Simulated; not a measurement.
# CFH3, r2SCAN: a self-consistent calculation at fixed positions

Program: an electronic-structure code (development build), plane waves with its own PAW datasets. The system is an isolated atom, molecule or cluster in a periodic box.

## Input

Lengths are in Å, energies in eV and positions fractional. Keys for the starting density, mixing and convergence are left out.

```yaml
crystal:
  lattice:
    - [9.206417, 0.0, 0.0]
    - [0.0, 9.502648, 0.0]
    - [0.0, 0.0, 9.298572]
  atoms:
    - { symbol: C, position: [0.474319503, 0.48574106, 0.527522512], spin: 0.5 }
    - { symbol: F, position: [0.414201861, 0.601528513, 0.584348505], spin: 0.5 }
    - { symbol: H, position: [0.586563943, 0.476376482, 0.559070585] }
    - { symbol: H, position: [0.413436057, 0.398471487, 0.560277409] }
    - { symbol: H, position: [0.468786502, 0.494761666, 0.415651495] }
kpoints:
  mp_grid: { grid: [1, 1, 1], shift: [0.0, 0.0, 0.0] }
magnetization:
  spin_polarized: true
scf:
  occupations: { method: fermi_dirac }
hamiltonian:
  pseudopotentials: { kind: paw }
  xc: r2scan
basis:
  ecutwfc: 500
total_charge: 1
```

## Result

- Free energy: -1098.6708 eV per cell, -219.7342 eV per atom (its zero depends on the PAW datasets)
- Energy extrapolated to zero smearing: -1098.6570 eV per cell
- Valence electrons: 13
- k-points at the start of the run: 1
- Spin: collinear
- Total spin moment of the cell: about 1.0 μB

Electrons near each atom are the smooth valence density's integral over a sphere (radii in Å: C 1.06, F 0.96, H 0.66). The spheres may overlap, only waves up to 11 Å⁻¹ are summed, and the values aren't ionic charges. The spin moments are the program's own, from other spheres that don't overlap.

| Atom | Electrons | Spin moment, μB |
|---|---|---|
| C 1 | 4.97 | 0.05 |
| F 2 | 6.64 | 0.39 |
| H 3 | 0.83 | 0.05 |
| H 4 | 0.91 | 0.02 |
| H 5 | 0.81 | 0.12 |

Long-wave Fourier components of the smooth valence density, as its integral over the cell times exp(-iG·r), in electrons:

| h k l | d, Å | Re | Im |
|---|---|---|---|
| 0 1 0 | 9.503 | -11.1 | 3.01 |
| 0 0 1 | 9.299 | -11.4 | 4.18 |
| 1 0 0 | 9.206 | -11.3 | -4.13 |
| 0 1 1 | 6.646 | 8.03 | -5.81 |
| 0 1 -1 | 6.646 | 11.4 | 0.89 |
| 1 1 0 | 6.612 | 11.4 | 0.81 |
| 1 -1 0 | 6.612 | 7.94 | 5.76 |
| 1 0 1 | 6.542 | 11.6 | 0.01 |
| 1 0 -1 | 6.542 | 8.21 | 7.02 |
| 1 1 1 | 5.389 | -9.87 | 2.92 |
| 1 1 -1 | 5.389 | -10.0 | -4.51 |
| 1 -1 1 | 5.389 | -9.83 | -2.91 |
| 1 -1 -1 | 5.389 | -4.36 | -6.73 |
| 0 2 0 | 4.751 | 6.38 | -4.33 |

This state isn't known to be the ground state.
